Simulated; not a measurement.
# Sn2PrNi2Au2K2S2, PBE: a self-consistent calculation at fixed positions

Program: an electronic-structure code (development build), plane waves with its own PAW datasets. The cell is a stack of two films. It was generated, and needn't be a real material.

## Input

Lengths are in Å, energies in eV and positions fractional. Keys for the starting density, mixing and convergence are left out.

```yaml
crystal:
  lattice:
    - [4.281928, 0.020648, 0.004737]
    - [2.119131, -4.530785, -0.129706]
    - [0.013809, 0.364169, 12.383586]
  atoms:
    - { symbol: Sn, position: [0.682745, 0.905715, 0.053294] }
    - { symbol: Sn, position: [0.324937, 0.605038, 0.315374] }
    - { symbol: Pr, position: [0.94855, 0.242268, 0.172204] }
    - { symbol: Ni, position: [0.676139, 0.872614, 0.284456] }
    - { symbol: Ni, position: [0.310619, 0.710368, 0.114257] }
    - { symbol: Au, position: [0.210282, 0.415693, 0.921247] }
    - { symbol: Au, position: [0.536625, 0.74439, 0.618022] }
    - { symbol: K, position: [0.8498, 0.091146, 0.767961] }
    - { symbol: K, position: [0.831357, 0.109812, 0.487762] }
    - { symbol: S, position: [0.176865, 0.481003, 0.644819] }
    - { symbol: S, position: [0.581759, 0.715676, 0.932282] }
kpoints:
  mp_grid: { grid: [5, 4, 2], shift: [0.0, 0.0, 0.0] }
magnetization:
  spin_polarized: false
scf:
  occupations: { method: methfessel_paxton, width: 0.0265 }
  lower_state_search: "off"
hamiltonian:
  pseudopotentials: { kind: paw }
  xc: pbe
basis:
  ecutwfc: 420
```

## Result

- Free energy: -61837.2790 eV per cell, -5621.5708 eV per atom (its zero depends on the PAW datasets)
- Energy extrapolated to zero smearing: -61837.2786 eV per cell
- Valence electrons: 145
- k-points at the start of the run: 22
- Spin: not polarised

Electrons near each atom are the smooth valence density's integral over a sphere (radii in Å: Sn 1.40, Pr 1.40, Ni 1.38, Au 1.40, K 1.40, S 1.32). The spheres may overlap, only waves up to 11 Å⁻¹ are summed, and the values aren't ionic charges.

| Atom | Electrons |
|---|---|
| Sn 1 | 13.27 |
| Sn 2 | 12.44 |
| Pr 3 | 10.63 |
| Ni 4 | 17.57 |
| Ni 5 | 17.98 |
| Au 6 | 17.86 |
| Au 7 | 17.82 |
| K 8 | 7.91 |
| K 9 | 7.91 |
| S 10 | 5.26 |
| S 11 | 6.06 |

Long-wave Fourier components of the smooth valence density, as its integral over the cell times exp(-iG·r), in electrons:

| h k l | d, Å | Re | Im |
|---|---|---|---|
| 0 0 1 | 12.368 | 19.3 | -20.6 |
| 0 0 2 | 6.184 | -4.77 | -17.7 |
| 0 1 0 | 4.535 | -0.01 | 33.8 |
| 0 1 -1 | 4.341 | -23.9 | 6.67 |
| 0 1 1 | 4.180 | 9.81 | -10.6 |
| 0 0 3 | 4.123 | 14.4 | 18.9 |
| 1 0 0 | 3.886 | -18.9 | 0.39 |
| 1 1 0 | 3.858 | -0.48 | 5.23 |
| 0 1 -2 | 3.763 | -25.8 | 3.29 |
| 1 0 1 | 3.736 | 7.83 | -10.5 |
| 1 1 -1 | 3.707 | -11.0 | 16.1 |
| 1 0 -1 | 3.680 | 2.42 | -20.9 |
| 1 1 1 | 3.659 | -2.61 | 2.61 |
| 0 1 2 | 3.559 | 15.2 | -12.0 |

This state isn't known to be the ground state.
